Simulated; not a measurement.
# Cr2O8Yb2, a composed functional: a self-consistent calculation at fixed positions

Program: an electronic-structure code (development build), plane waves with its own PAW datasets. The cell is disordered. It was generated, and needn't be a real material.

## Input

Lengths are in Å, energies in eV and positions fractional. Keys for the starting density, mixing and convergence are left out.

```yaml
crystal:
  lattice:
    - [5.776222, 0.358456, -1.085396]
    - [0.573689, 5.794911, 1.16288]
    - [-0.825298, 0.100098, 5.689281]
  atoms:
    - { symbol: Cr, position: [0.452467, 0.705444, 0.348401] }
    - { symbol: Cr, position: [0.280586, 0.110056, 0.924383] }
    - { symbol: O, position: [0.076042, 0.910258, 0.368508] }
    - { symbol: O, position: [0.366447, 0.957801, 0.598825] }
    - { symbol: O, position: [0.55999, 0.191144, 0.322907] }
    - { symbol: O, position: [0.307744, 0.279981, 0.442962] }
    - { symbol: O, position: [0.979897, 0.335365, 0.454928] }
    - { symbol: O, position: [0.055887, 0.618257, 0.288735] }
    - { symbol: O, position: [0.763299, 0.52188, 0.140353] }
    - { symbol: O, position: [0.496347, 0.749298, 0.922117] }
    - { symbol: Yb, position: [0.040011, 0.658471, 0.798083] }
    - { symbol: Yb, position: [0.765425, 0.173434, 0.903207] }
kpoints:
  mp_grid: { grid: [4, 3, 4], shift: [0.5, 0.5, 0.5] }
magnetization:
  spin_polarized: false
scf:
  occupations: { method: gaussian, width: 0.0826 }
  lower_state_search: standard
hamiltonian:
  pseudopotentials: { kind: paw }
  xc: { exchange: r2scan, correlation: pbesol }
basis:
  ecutwfc: 500
```

## Result

- Free energy: -38934.8267 eV per cell, -3244.5689 eV per atom (its zero depends on the PAW datasets)
- Energy extrapolated to zero smearing: -38934.8070 eV per cell
- Valence electrons: 124
- k-points at the start of the run: 24
- Spin: not polarised

Electrons near each atom are the smooth valence density's integral over a sphere (radii in Å: Cr 1.40, O 0.95, Yb 1.40). The spheres may overlap, only waves up to 11 Å⁻¹ are summed, and the values aren't ionic charges.

| Atom | Electrons |
|---|---|
| Cr 1 | 12.59 |
| Cr 2 | 12.81 |
| O 3 | 5.38 |
| O 4 | 5.38 |
| O 5 | 5.36 |
| O 6 | 5.29 |
| O 7 | 5.34 |
| O 8 | 5.36 |
| O 9 | 5.36 |
| O 10 | 5.44 |
| Yb 11 | 21.85 |
| Yb 12 | 21.86 |

Long-wave Fourier components of the smooth valence density, as its integral over the cell times exp(-iG·r), in electrons:

| h k l | d, Å | Re | Im |
|---|---|---|---|
| 0 1 0 | 5.710 | 3.05 | 1.87 |
| 1 0 0 | 5.467 | 8.13 | -5.44 |
| 0 0 1 | 5.271 | 12.9 | 10.9 |
| 1 0 -1 | 4.723 | 5.71 | 0.27 |
| 0 1 1 | 4.469 | 8.66 | -1.30 |
| 1 1 0 | 4.402 | 2.49 | 2.49 |
| 1 -1 -1 | 3.742 | -16.1 | 12.6 |
| 1 -1 0 | 3.611 | -31.3 | -10.3 |
| 1 1 -1 | 3.545 | 20.1 | 8.34 |
| 0 1 -1 | 3.465 | 4.81 | -15.7 |
| 1 0 1 | 3.260 | 2.98 | 31.2 |
| 1 1 1 | 3.234 | -8.16 | 0.17 |
| 2 0 -1 | 2.880 | -23.5 | 6.15 |
| 0 2 0 | 2.855 | -25.2 | -38.3 |

This state isn't known to be the ground state.
